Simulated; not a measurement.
# BaN, r2SCAN: a self-consistent calculation at fixed positions

Program: an electronic-structure code (development build), plane waves with its own PAW datasets. The system is an isolated atom, molecule or cluster in a periodic box.

## Input

Lengths are in Å, energies in eV and positions fractional. Keys for the starting density, mixing and convergence are left out.

```yaml
crystal:
  lattice:
    - [14.695544, 0.0, 0.0]
    - [0.0, 10.463194, 0.0]
    - [0.0, 0.0, 10.264072]
  atoms:
    - { symbol: Ba, position: [0.110697, 0.507423, 0.023701] }
    - { symbol: "N", position: [0.903739, 0.353001, 0.868842] }
kpoints:
  mp_grid: { grid: [1, 1, 1], shift: [0.0, 0.0, 0.0] }
magnetization:
  spin_polarized: false
scf:
  occupations: { method: fermi_dirac }
  lower_state_search: "off"
hamiltonian:
  pseudopotentials: { kind: paw }
  xc: r2scan
basis:
  ecutwfc: 500
```

## Result

- Free energy: -6340.7332 eV per cell, -3170.3666 eV per atom (its zero depends on the PAW datasets)
- Energy extrapolated to zero smearing: -6340.5319 eV per cell
- Valence electrons: 15
- k-points at the start of the run: 1
- Spin: not polarised

Electrons near each atom are the smooth valence density's integral over a sphere (radii in Å: Ba 1.40, N 1.02). The spheres may overlap, only waves up to 11 Å⁻¹ are summed, and the values aren't ionic charges.

| Atom | Electrons |
|---|---|
| Ba 1 | 7.21 |
| N 2 | 4.15 |

Long-wave Fourier components of the smooth valence density, as its integral over the cell times exp(-iG·r), in electrons:

| h k l | d, Å | Re | Im |
|---|---|---|---|
| 1 0 0 | 14.695 | 11.3 | -2.67 |
| 0 1 0 | 10.463 | -11.6 | -3.82 |
| 0 0 1 | 10.264 | 11.9 | 2.62 |
| 1 1 0 | 8.524 | -6.08 | 0.25 |
| 1 -1 0 | 8.524 | -11.3 | 6.51 |
| 1 0 1 | 8.415 | 5.98 | -0.84 |
| 1 0 -1 | 8.415 | 11.9 | -5.31 |
| 2 0 0 | 7.348 | 3.10 | -2.77 |
| 0 1 1 | 7.327 | -6.56 | -3.49 |
| 0 1 -1 | 7.327 | -12.6 | -1.28 |
| 1 1 1 | 6.557 | -1.03 | 2.05 |
| 1 1 -1 | 6.557 | -9.77 | 0.91 |
| 1 -1 1 | 6.557 | -9.37 | 2.85 |
| 1 -1 -1 | 6.557 | -8.43 | 7.98 |

This state isn't known to be the ground state.
